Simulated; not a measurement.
# Mn2Ga2O6, a composed functional: a self-consistent calculation at fixed positions

Program: an electronic-structure code (development build), plane waves with its own PAW datasets. The cell is a known structure type with other elements put in, then strained and with its atoms displaced. It was generated, and needn't be a real material.

## Input

Lengths are in Å, energies in eV and positions fractional. Keys for the starting density, mixing and convergence are left out.

```yaml
crystal:
  lattice:
    - [5.090919, 0.080729, -0.122189]
    - [-2.475547, 4.434122, 0.124556]
    - [-0.174169, -2.906487, 5.343582]
  atoms:
    - { symbol: Mn, position: [0.965954, 0.018259, 0.99755] }
    - { symbol: Mn, position: [0.536577, 0.99719, 0.508695] }
    - { symbol: Ga, position: [0.252385, 0.501318, 0.743564] }
    - { symbol: Ga, position: [0.727675, 0.474081, 0.259489] }
    - { symbol: O, position: [0.565649, 0.493263, 0.747571] }
    - { symbol: O, position: [0.233289, 0.804365, 0.760569] }
    - { symbol: O, position: [0.955192, 0.188927, 0.756061] }
    - { symbol: O, position: [0.461389, 0.539914, 0.27492] }
    - { symbol: O, position: [0.730101, 0.180562, 0.250623] }
    - { symbol: O, position: [0.047784, 0.801313, 0.253319] }
kpoints:
  mp_grid: { grid: [3, 3, 2], shift: [0, 0, 0] }
magnetization:
  spin_polarized: false
scf:
  occupations: { method: gaussian, width: 0.1968 }
hamiltonian:
  pseudopotentials: { kind: paw }
  xc: { exchange: pbesol, correlation: pbesol, exx: { coeff: 0.125 } }
basis:
  ecutwfc: 420
```

## Result

The hybrid ran on the mesh above. Its free energy and density were then corrected to a 4×5×4 mesh, by adding the change that a PBEsol run showed between the two meshes.

- Free energy: -18600.4656 eV per cell, -1860.0466 eV per atom (its zero depends on the PAW datasets)
- Valence electrons: 92
- k-points at the start of the run: 10
- Spin: not polarised

Electrons near each atom are the smooth valence density's integral over a sphere (radii in Å: Mn 1.40, Ga 1.40, O 0.95). The spheres may overlap, only waves up to 11 Å⁻¹ are summed, and the values aren't ionic charges.

| Atom | Electrons |
|---|---|
| Mn 1 | 14.00 |
| Mn 2 | 14.07 |
| Ga 3 | 15.37 |
| Ga 4 | 15.81 |
| O 5 | 5.76 |
| O 6 | 5.81 |
| O 7 | 5.81 |
| O 8 | 5.86 |
| O 9 | 5.95 |
| O 10 | 5.65 |

Long-wave Fourier components of the smooth valence density, as its integral over the cell times exp(-iG·r), in electrons:

| h k l | d, Å | Re | Im |
|---|---|---|---|
| 0 0 1 | 5.380 | -1.61 | 0.94 |
| 1 0 0 | 4.289 | -1.53 | 5.91 |
| 0 1 -1 | 4.277 | 2.10 | -1.91 |
| 1 -1 0 | 4.269 | -0.19 | 6.25 |
| 1 0 -1 | 3.966 | -0.10 | -2.66 |
| 0 1 0 | 3.961 | 0.50 | -1.18 |
| 1 -1 1 | 3.749 | -0.91 | 1.54 |
| 1 -1 -1 | 3.047 | 38.6 | 0.21 |
| 1 0 1 | 2.958 | 41.7 | 1.53 |
| 0 1 -2 | 2.952 | 40.3 | 1.21 |
| 0 0 2 | 2.690 | -22.6 | 1.83 |
| 1 0 -2 | 2.655 | 1.89 | 3.08 |
| 0 1 1 | 2.655 | 1.39 | -1.04 |
| 1 1 -1 | 2.609 | 23.0 | 1.07 |

This state isn't known to be the ground state.
